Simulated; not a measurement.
# N5Li5Bi, PBEsol: a self-consistent calculation at fixed positions

Program: an electronic-structure code (development build), plane waves with its own PAW datasets. The cell is a known structure type with other elements put in, at an estimated volume. It was generated, and needn't be a real material.

## Input

Lengths are in Å, energies in eV and positions fractional. Keys for the starting density, mixing and convergence are left out.

```yaml
crystal:
  lattice:
    - [0.0, 4.21444, 0.0]
    - [5.061798, -2.10722, 0.0]
    - [2.013889, 0.0, -5.690185]
  atoms:
    - { symbol: "N", position: [0.501, 0.002, 0.929] }
    - { symbol: "N", position: [0.833, 0.666, 0.307] }
    - { symbol: Li, position: [0.287, 0.574, 0.337] }
    - { symbol: Bi, position: [0.0, 0.0, 0.0] }
    - { symbol: Li, position: [0.717, 0.434, 0.655] }
    - { symbol: "N", position: [0.154, 0.308, 0.664] }
    - { symbol: Li, position: [0.989, 0.978, 0.457] }
    - { symbol: Li, position: [0.67, 0.34, 0.148] }
    - { symbol: "N", position: [0.849, 0.698, 0.809] }
    - { symbol: "N", position: [0.139, 0.278, 0.162] }
    - { symbol: Li, position: [0.293, 0.586, 0.862] }
kpoints:
  mp_grid: { grid: [5, 4, 3], shift: [0.0, 0.5, 0.5] }
magnetization:
  spin_polarized: false
scf:
  occupations: { method: methfessel_paxton, width: 0.0603 }
  lower_state_search: "off"
hamiltonian:
  pseudopotentials: { kind: paw }
  xc: pbesol
basis:
  ecutwfc: 420
```

## Result

- Free energy: -15142.8533 eV per cell, -1376.6230 eV per atom (its zero depends on the PAW datasets)
- Energy extrapolated to zero smearing: -15142.8528 eV per cell
- Valence electrons: 55
- k-points at the start of the run: 30
- Spin: not polarised

Electrons near each atom are the smooth valence density's integral over a sphere (radii in Å: N 1.02, Li 1.40, Bi 1.40). The spheres may overlap, only waves up to 11 Å⁻¹ are summed, and the values aren't ionic charges.

| Atom | Electrons |
|---|---|
| N 1 | 4.66 |
| N 2 | 4.70 |
| Li 3 | 3.29 |
| Bi 4 | 13.55 |
| Li 5 | 3.59 |
| N 6 | 4.59 |
| Li 7 | 3.40 |
| Li 8 | 3.17 |
| N 9 | 4.58 |
| N 10 | 4.84 |
| Li 11 | 3.46 |

Long-wave Fourier components of the smooth valence density, as its integral over the cell times exp(-iG·r), in electrons:

| h k l | d, Å | Re | Im |
|---|---|---|---|
| 0 0 1 | 5.690 | 14.3 | 1.11 |
| 0 1 0 | 4.772 | 4.20 | -0.91 |
| 0 1 1 | 4.462 | 12.0 | 0.08 |
| 1 0 0 | 3.855 | 14.6 | 0.34 |
| 1 -1 0 | 3.855 | 14.6 | -0.35 |
| 1 0 1 | 3.412 | 3.30 | -2.22 |
| 1 -1 -1 | 3.412 | 3.30 | 2.22 |
| 0 1 -1 | 3.172 | 11.4 | -1.42 |
| 1 0 -1 | 3.009 | 2.75 | 1.26 |
| 1 -1 1 | 3.009 | 2.75 | -1.25 |
| 0 1 2 | 2.907 | 2.26 | 1.53 |
| 0 0 2 | 2.845 | 0.73 | 1.93 |
| 1 1 1 | 2.589 | 2.99 | -1.95 |
| 1 -2 -1 | 2.589 | 2.99 | 1.95 |

This state isn't known to be the ground state.
